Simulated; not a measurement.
# U4Co4, a composed functional +U: a self-consistent calculation at fixed positions

Program: an electronic-structure code (development build), plane waves with its own PAW datasets. The cell matches entry 2310270 of the Crystallography Open Database, at 1.000 times its volume per atom.

## Input

Lengths are in Å, energies in eV and positions fractional. Keys for the starting density, mixing and convergence are left out.

```yaml
crystal:
  lattice:
    - [-3.17785, 3.17785, 3.17785]
    - [3.17785, -3.17785, 3.17785]
    - [3.17785, 3.17785, -3.17785]
  atoms:
    - { symbol: U, position: [0.0694, 0.0694, 0.0694] }
    - { symbol: U, position: [0.5, 0.0, 0.4306] }
    - { symbol: U, position: [0.4306, 0.5, 0.0] }
    - { symbol: U, position: [0.0, 0.4306, 0.5] }
    - { symbol: Co, position: [0.588, 0.588, 0.588] }
    - { symbol: Co, position: [0.5, 0.0, 0.912] }
    - { symbol: Co, position: [0.912, 0.5, 0.0] }
    - { symbol: Co, position: [0.0, 0.912, 0.5] }
kpoints:
  mp_grid: { grid: [4, 4, 4], shift: [0.5, 0.5, 0.5] }
magnetization:
  spin_polarized: false
scf:
  occupations: { method: fermi_dirac, width: 0.0157 }
hamiltonian:
  pseudopotentials: { kind: paw }
  xc: { exchange: r2scan, correlation: pbe }
  hubbard:
    projectors: all-electron-ortho-atomic
    sites: [{ species: U, l: f, u_eff: 6.53 }]
basis:
  ecutwfc: 500
```

## Result

- Free energy: -76890.4754 eV per cell, -9611.3094 eV per atom (its zero depends on the PAW datasets)
- Energy extrapolated to zero smearing: -76890.4706 eV per cell
- Valence electrons: 124
- k-points at the start of the run: 7
- Spin: not polarised

Electrons near each atom are the smooth valence density's integral over a sphere (radii in Å: U 1.40, Co 1.39). The spheres may overlap, only waves up to 11 Å⁻¹ are summed, and the values aren't ionic charges.

| Atom | Electrons |
|---|---|
| U 1 | 11.34 |
| U 2 | 11.34 |
| U 3 | 11.34 |
| U 4 | 11.34 |
| Co 5 | 17.17 |
| Co 6 | 17.17 |
| Co 7 | 17.17 |
| Co 8 | 17.17 |

Eigenvalues of the Hubbard occupation matrices (for one spin):

- U 1 5f: 0.04 0.05 0.05 0.06 0.06 0.07 0.95
- U 2 5f: 0.04 0.05 0.05 0.06 0.06 0.07 0.95
- U 3 5f: 0.04 0.05 0.05 0.06 0.06 0.07 0.95
- U 4 5f: 0.04 0.05 0.05 0.06 0.06 0.07 0.95

Long-wave Fourier components of the smooth valence density, as the integral over the cell of the density times exp(-iG·r), in electrons:

| h k l | d, Å | Re | Im |
|---|---|---|---|
| 0 0 1 | 4.494 | 0.00 | 7.94 |
| 0 1 0 | 4.494 | 0.00 | 7.94 |
| 0 1 -1 | 4.494 | 0.00 | -7.94 |
| 1 0 0 | 4.494 | 0.00 | 7.94 |
| 1 0 -1 | 4.494 | 0.00 | 7.94 |
| 1 -1 0 | 4.494 | 0.00 | -7.94 |
| 1 1 -1 | 3.178 | -23.0 | 0.00 |
| 1 -1 1 | 3.178 | -23.0 | 0.00 |
| 1 -1 -1 | 3.178 | -23.0 | 0.00 |
| 0 1 1 | 2.595 | -7.89 | -13.6 |
| 0 1 -2 | 2.595 | -7.89 | -13.6 |
| 0 2 -1 | 2.595 | 7.89 | -13.6 |
| 1 0 1 | 2.595 | -7.89 | -13.6 |
| 1 0 -2 | 2.595 | 7.89 | 13.6 |

This state isn't known to be the ground state. Spin polarisation was switched off, and a magnetic state may lie much lower.
